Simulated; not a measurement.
# Cl6Ti2, r2SCAN +U with spin-orbit coupling: a self-consistent calculation at fixed positions

Program: an electronic-structure code (development build), plane waves with its own PAW datasets. The cell is strained, with displaced atoms. It was generated, and needn't be a real material.

## Input

Lengths are in Å, energies in eV and positions fractional. Keys for the starting density, mixing and convergence are left out.

```yaml
crystal:
  lattice:
    - [6.370353, -0.077416, -0.038848]
    - [-3.244563, 2.133426, 5.94385]
    - [3.252221, -5.753744, -0.191743]
  atoms:
    - { symbol: Cl, position: [0.72872, 0.22616, 0.060663] }
    - { symbol: Cl, position: [0.068484, 0.224279, 0.437639] }
    - { symbol: Cl, position: [0.428019, 0.22957, 0.72486] }
    - { symbol: Cl, position: [0.272066, 0.766468, 0.932646] }
    - { symbol: Cl, position: [0.902192, 0.747783, 0.557086] }
    - { symbol: Cl, position: [0.551492, 0.765853, 0.295355] }
    - { symbol: Ti, position: [0.336511, 0.983039, 0.316263], spin: 1, spin_axis: [0.49186, -0.87019, -0.029] }
    - { symbol: Ti, position: [0.651011, 0.003117, 0.690473], spin: -1, spin_axis: [0.49186, -0.87019, -0.029] }
kpoints:
  mp_grid: { grid: [4, 3, 4], shift: [0.5, 0.0, 0.5] }
magnetization:
  noncollinear: true
  spin_orbit: true
scf:
  occupations: { method: cold, width: 0.0509 }
hamiltonian:
  pseudopotentials: { kind: paw_fr }
  xc: r2scan
  hubbard:
    projectors: all-electron-ortho-atomic
    sites: [{ species: Ti, l: d, u_eff: 1.42 }]
basis:
  ecutwfc: 500
```

## Result

- Free energy: -11519.4357 eV per cell, -1439.9295 eV per atom (its zero depends on the PAW datasets)
- Energy extrapolated to zero smearing: -11519.4357 eV per cell
- Valence electrons: 66
- k-points at the start of the run: 48
- Spin: spinor wavefunctions
- Total spin moment of the cell: about (0.0, 0.0, 0.0) μB

Electrons near each atom are the smooth valence density's integral over a sphere (radii in Å: Cl 1.28, Ti 1.40). The spheres may overlap, only waves up to 11 Å⁻¹ are summed, and the values aren't ionic charges. The spin moments are the program's own, under a smooth weight round each atom that overlaps its neighbours', so an atom can show some of a neighbour's spin and they needn't add up to the total.

| Atom | Electrons | Spin moment (x, y, z), μB |
|---|---|---|
| Cl 1 | 6.27 | 0.00, 0.00, 0.00 |
| Cl 2 | 6.22 | -0.01, 0.01, 0.00 |
| Cl 3 | 6.24 | 0.00, 0.00, 0.00 |
| Cl 4 | 6.27 | 0.00, 0.00, 0.00 |
| Cl 5 | 6.22 | 0.00, 0.00, 0.00 |
| Cl 6 | 6.26 | 0.00, 0.01, 0.00 |
| Ti 7 | 10.61 | 0.41, -0.72, -0.02 |
| Ti 8 | 10.70 | -0.40, 0.71, 0.02 |

Eigenvalues of the Hubbard occupation matrices (spin and orbital together):

- Ti 7 3d: 0.05 0.08 0.09 0.09 0.10 0.20 0.21 0.24 0.27 0.99
- Ti 8 3d: 0.06 0.08 0.09 0.10 0.11 0.20 0.22 0.24 0.27 0.99

Long-wave Fourier components of the smooth valence density, as the integral over the cell of the density times exp(-iG·r), in electrons:

| h k l | d, Å | Re | Im |
|---|---|---|---|
| 0 1 0 | 5.858 | 23.6 | 0.98 |
| 1 -1 1 | 5.415 | -12.8 | 0.10 |
| 0 0 1 | 5.330 | -10.1 | 0.40 |
| 1 0 0 | 5.285 | -12.7 | -0.17 |
| 0 1 -1 | 4.927 | -10.3 | -1.15 |
| 1 0 1 | 4.648 | -11.9 | -1.29 |
| 1 -1 0 | 4.624 | -12.7 | 0.48 |
| 1 -2 1 | 3.531 | -6.36 | 0.15 |
| 1 1 0 | 3.469 | -7.31 | -1.43 |
| 0 1 1 | 3.381 | -3.00 | -0.94 |
| 1 -1 2 | 3.300 | 3.20 | -0.45 |
| 1 0 -1 | 3.232 | 4.78 | 0.48 |
| 2 -1 1 | 3.184 | 3.18 | -0.62 |
| 0 2 -1 | 3.079 | -6.01 | 0.18 |

This state isn't known to be the ground state.
